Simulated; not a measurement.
# Li4Co2Sn2S8, PBE: a self-consistent calculation at fixed positions

Program: an electronic-structure code (development build), plane waves with its own PAW datasets. The cell is strained, with displaced atoms. It was generated, and needn't be a real material.

## Input

Lengths are in Å, energies in eV and positions fractional. Keys for the starting density, mixing and convergence are left out.

```yaml
crystal:
  lattice:
    - [6.540195, -0.041946, 0.019357]
    - [-0.044427, 6.966511, -0.016343]
    - [0.025943, -0.019327, 8.128077]
  atoms:
    - { symbol: Li, position: [0.335888, 0.15817, 0.470684] }
    - { symbol: Li, position: [0.820735, 0.821794, 0.923243] }
    - { symbol: Li, position: [0.283747, 0.696682, 0.219339] }
    - { symbol: Li, position: [0.801088, 0.312998, 0.702337] }
    - { symbol: Co, position: [0.807206, 0.325187, 0.188047] }
    - { symbol: Co, position: [0.25662, 0.682983, 0.724587] }
    - { symbol: Sn, position: [0.315005, 0.186318, 0.916306] }
    - { symbol: Sn, position: [0.773048, 0.841391, 0.462086] }
    - { symbol: S, position: [0.435677, 0.327727, 0.157413] }
    - { symbol: S, position: [0.949283, 0.67804, 0.657146] }
    - { symbol: S, position: [0.911618, 0.199462, 0.966467] }
    - { symbol: S, position: [0.42384, 0.825838, 0.452522] }
    - { symbol: S, position: [0.456636, 0.829744, 0.962181] }
    - { symbol: S, position: [0.938252, 0.141126, 0.461667] }
    - { symbol: S, position: [0.448553, 0.331308, 0.735713] }
    - { symbol: S, position: [0.956531, 0.675359, 0.200278] }
kpoints:
  mp_grid: { grid: [3, 3, 3], shift: [0.5, 0.0, 0.5] }
magnetization:
  spin_polarized: false
scf:
  occupations: { method: fermi_dirac, width: 0.0442 }
  lower_state_search: "off"
hamiltonian:
  pseudopotentials: { kind: paw }
  xc: pbe
basis:
  ecutwfc: 420
```

## Result

- Free energy: -30339.8250 eV per cell, -1896.2391 eV per atom (its zero depends on the PAW datasets)
- Energy extrapolated to zero smearing: -30339.7235 eV per cell
- Valence electrons: 122
- k-points at the start of the run: 14
- Spin: not polarised

Electrons near each atom are the smooth valence density's integral over a sphere (radii in Å: Li 1.40, Co 1.39, Sn 1.40, S 1.32). The spheres may overlap, only waves up to 11 Å⁻¹ are summed, and the values aren't ionic charges.

| Atom | Electrons |
|---|---|
| Li 1 | 2.60 |
| Li 2 | 2.63 |
| Li 3 | 3.03 |
| Li 4 | 2.82 |
| Co 5 | 16.31 |
| Co 6 | 16.33 |
| Sn 7 | 12.71 |
| Sn 8 | 12.49 |
| S 9 | 5.32 |
| S 10 | 5.57 |
| S 11 | 5.35 |
| S 12 | 5.39 |
| S 13 | 5.19 |
| S 14 | 5.32 |
| S 15 | 5.76 |
| S 16 | 5.22 |

Long-wave Fourier components of the smooth valence density, as its integral over the cell times exp(-iG·r), in electrons:

| h k l | d, Å | Re | Im |
|---|---|---|---|
| 0 0 1 | 8.128 | 3.07 | 4.73 |
| 0 1 0 | 6.966 | -1.37 | 0.05 |
| 1 0 0 | 6.540 | 1.72 | 0.10 |
| 0 1 -1 | 5.301 | 8.43 | -24.8 |
| 0 1 1 | 5.277 | -20.2 | -23.7 |
| 1 0 1 | 5.111 | 24.0 | -16.4 |
| 1 0 -1 | 5.080 | -34.5 | -0.99 |
| 1 -1 0 | 4.798 | -12.9 | 0.37 |
| 1 1 0 | 4.738 | 6.54 | 3.69 |
| 1 -1 1 | 4.146 | -6.99 | -6.54 |
| 1 -1 -1 | 4.118 | -3.09 | -12.2 |
| 1 1 1 | 4.095 | -12.3 | -8.12 |
| 1 1 -1 | 4.091 | 13.4 | -9.10 |
| 0 0 2 | 4.064 | -6.70 | -3.56 |

This state isn't known to be the ground state.
